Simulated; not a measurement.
# TlHgBr3, a composed functional: a self-consistent calculation at fixed positions

Program: an electronic-structure code (development build), plane waves with its own PAW datasets. The cell is a known structure type with other elements put in, then strained and with its atoms displaced. It was generated, and needn't be a real material.

## Input

Lengths are in Å, energies in eV and positions fractional. Keys for the starting density, mixing and convergence are left out.

```yaml
crystal:
  lattice:
    - [5.414435, -0.017744, -0.031642]
    - [-0.017744, 5.864332, 0.027277]
    - [-0.031642, 0.027277, 5.505204]
  atoms:
    - { symbol: Tl, position: [0.983219, 0.001544, 0.010593] }
    - { symbol: Hg, position: [0.497216, 0.515456, 0.495541] }
    - { symbol: Br, position: [0.992945, 0.500053, 0.489985] }
    - { symbol: Br, position: [0.497681, 0.998733, 0.518179] }
    - { symbol: Br, position: [0.481916, 0.503862, 0.994444] }
kpoints:
  mp_grid: { grid: [4, 3, 3], shift: [0.5, 0.5, 0.0] }
magnetization:
  spin_polarized: false
scf:
  occupations: { method: fermi_dirac }
  lower_state_search: "off"
hamiltonian:
  pseudopotentials: { kind: paw }
  xc: { exchange: r2scan, correlation: pbesol }
basis:
  ecutwfc: 500
```

## Result

- Free energy: -33715.5684 eV per cell, -6743.1137 eV per atom (its zero depends on the PAW datasets)
- Energy extrapolated to zero smearing: -33715.5660 eV per cell
- Valence electrons: 54
- k-points at the start of the run: 18
- Spin: not polarised

Electrons near each atom are the smooth valence density's integral over a sphere (radii in Å: Tl 1.40, Hg 1.40, Br 1.40). The spheres may overlap, only waves up to 11 Å⁻¹ are summed, and the values aren't ionic charges.

| Atom | Electrons |
|---|---|
| Tl 1 | 11.04 |
| Hg 2 | 18.40 |
| Br 3 | 6.11 |
| Br 4 | 6.07 |
| Br 5 | 6.10 |

Long-wave Fourier components of the smooth valence density, as its integral over the cell times exp(-iG·r), in electrons:

| h k l | d, Å | Re | Im |
|---|---|---|---|
| 0 1 0 | 5.864 | -12.2 | 1.76 |
| 0 0 1 | 5.505 | -12.1 | -0.69 |
| 1 0 0 | 5.414 | -12.1 | 0.33 |
| 0 1 1 | 4.033 | 19.4 | -1.03 |
| 0 1 -1 | 3.994 | 19.2 | -1.92 |
| 1 -1 0 | 3.990 | 19.1 | 3.08 |
| 1 1 0 | 3.966 | 19.2 | -0.27 |
| 1 0 -1 | 3.882 | 19.0 | 1.59 |
| 1 0 1 | 3.838 | 19.0 | -0.47 |
| 1 -1 -1 | 3.254 | 4.03 | 0.88 |
| 1 1 -1 | 3.221 | 3.94 | 3.18 |
| 1 1 1 | 3.215 | 3.93 | 1.35 |
| 1 -1 1 | 3.208 | 3.98 | -0.96 |
| 0 2 0 | 2.932 | 27.0 | -2.59 |

This state isn't known to be the ground state.
